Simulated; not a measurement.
# Cu2Ni4S8, PBE: a self-consistent calculation at fixed positions

Program: an electronic-structure code (development build), plane waves with its own PAW datasets. The cell is a known structure type with other elements put in, then strained and with its atoms displaced. It was generated, and needn't be a real material.

## Input

Lengths are in Å, energies in eV and positions fractional. Keys for the starting density, mixing and convergence are left out.

```yaml
crystal:
  lattice:
    - [-0.007531, 4.859147, 4.858376]
    - [4.832357, -0.005686, 4.856531]
    - [4.828285, 4.853231, -0.001614]
  atoms:
    - { symbol: Cu, position: [0.106502, 0.142952, 0.169588] }
    - { symbol: Cu, position: [0.853807, 0.848332, 0.918719] }
    - { symbol: Ni, position: [0.563508, 0.489646, 0.486912] }
    - { symbol: Ni, position: [0.986188, 0.486346, 0.550858] }
    - { symbol: Ni, position: [0.524896, 0.505057, 0.978827] }
    - { symbol: Ni, position: [0.515356, 0.027072, 0.534297] }
    - { symbol: S, position: [0.206077, 0.283461, 0.298358] }
    - { symbol: S, position: [0.278262, 0.754885, 0.728559] }
    - { symbol: S, position: [0.240697, 0.234815, 0.757994] }
    - { symbol: S, position: [0.78041, 0.264487, 0.702665] }
    - { symbol: S, position: [0.733339, 0.241453, 0.299146] }
    - { symbol: S, position: [0.721918, 0.74359, 0.73263] }
    - { symbol: S, position: [0.343319, 0.682983, 0.229267] }
    - { symbol: S, position: [0.776071, 0.718056, 0.241277] }
kpoints:
  mp_grid: { grid: [3, 3, 3], shift: [0.0, 0.0, 0.0] }
magnetization:
  spin_polarized: false
scf:
  occupations: { method: gaussian, width: 0.047 }
  lower_state_search: "off"
hamiltonian:
  pseudopotentials: { kind: paw }
  xc: pbe
basis:
  ecutwfc: 420
```

## Result

- Free energy: -43825.1180 eV per cell, -3130.3656 eV per atom (its zero depends on the PAW datasets)
- Energy extrapolated to zero smearing: -43825.1110 eV per cell
- Valence electrons: 158
- k-points at the start of the run: 14
- Spin: not polarised

Electrons near each atom are the smooth valence density's integral over a sphere (radii in Å: Cu 1.40, Ni 1.38, S 1.32). The spheres may overlap, only waves up to 11 Å⁻¹ are summed, and the values aren't ionic charges.

| Atom | Electrons |
|---|---|
| Cu 1 | 18.94 |
| Cu 2 | 19.20 |
| Ni 3 | 18.21 |
| Ni 4 | 18.13 |
| Ni 5 | 17.91 |
| Ni 6 | 18.19 |
| S 7 | 5.44 |
| S 8 | 5.22 |
| S 9 | 5.39 |
| S 10 | 5.56 |
| S 11 | 5.64 |
| S 12 | 5.72 |
| S 13 | 5.33 |
| S 14 | 5.94 |

Long-wave Fourier components of the smooth valence density, as its integral over the cell times exp(-iG·r), in electrons:

| h k l | d, Å | Re | Im |
|---|---|---|---|
| 1 0 0 | 5.607 | -8.64 | 15.7 |
| 0 1 0 | 5.604 | -15.6 | -4.48 |
| 0 0 1 | 5.598 | -12.3 | 2.95 |
| 1 1 1 | 5.595 | 5.52 | -3.11 |
| 1 0 1 | 4.859 | -0.92 | -6.90 |
| 1 1 0 | 4.858 | -5.58 | -11.7 |
| 0 1 1 | 4.834 | -4.10 | 10.8 |
| 2 1 1 | 3.436 | -30.4 | 4.16 |
| 0 1 -1 | 3.436 | 28.0 | 16.4 |
| 1 -1 0 | 3.431 | 29.5 | -2.35 |
| 1 0 -1 | 3.428 | 27.0 | 3.93 |
| 1 2 1 | 3.425 | -32.8 | -6.53 |
| 1 1 2 | 3.423 | -23.4 | 26.6 |
| 2 0 1 | 2.931 | -40.1 | 13.2 |

This state isn't known to be the ground state.
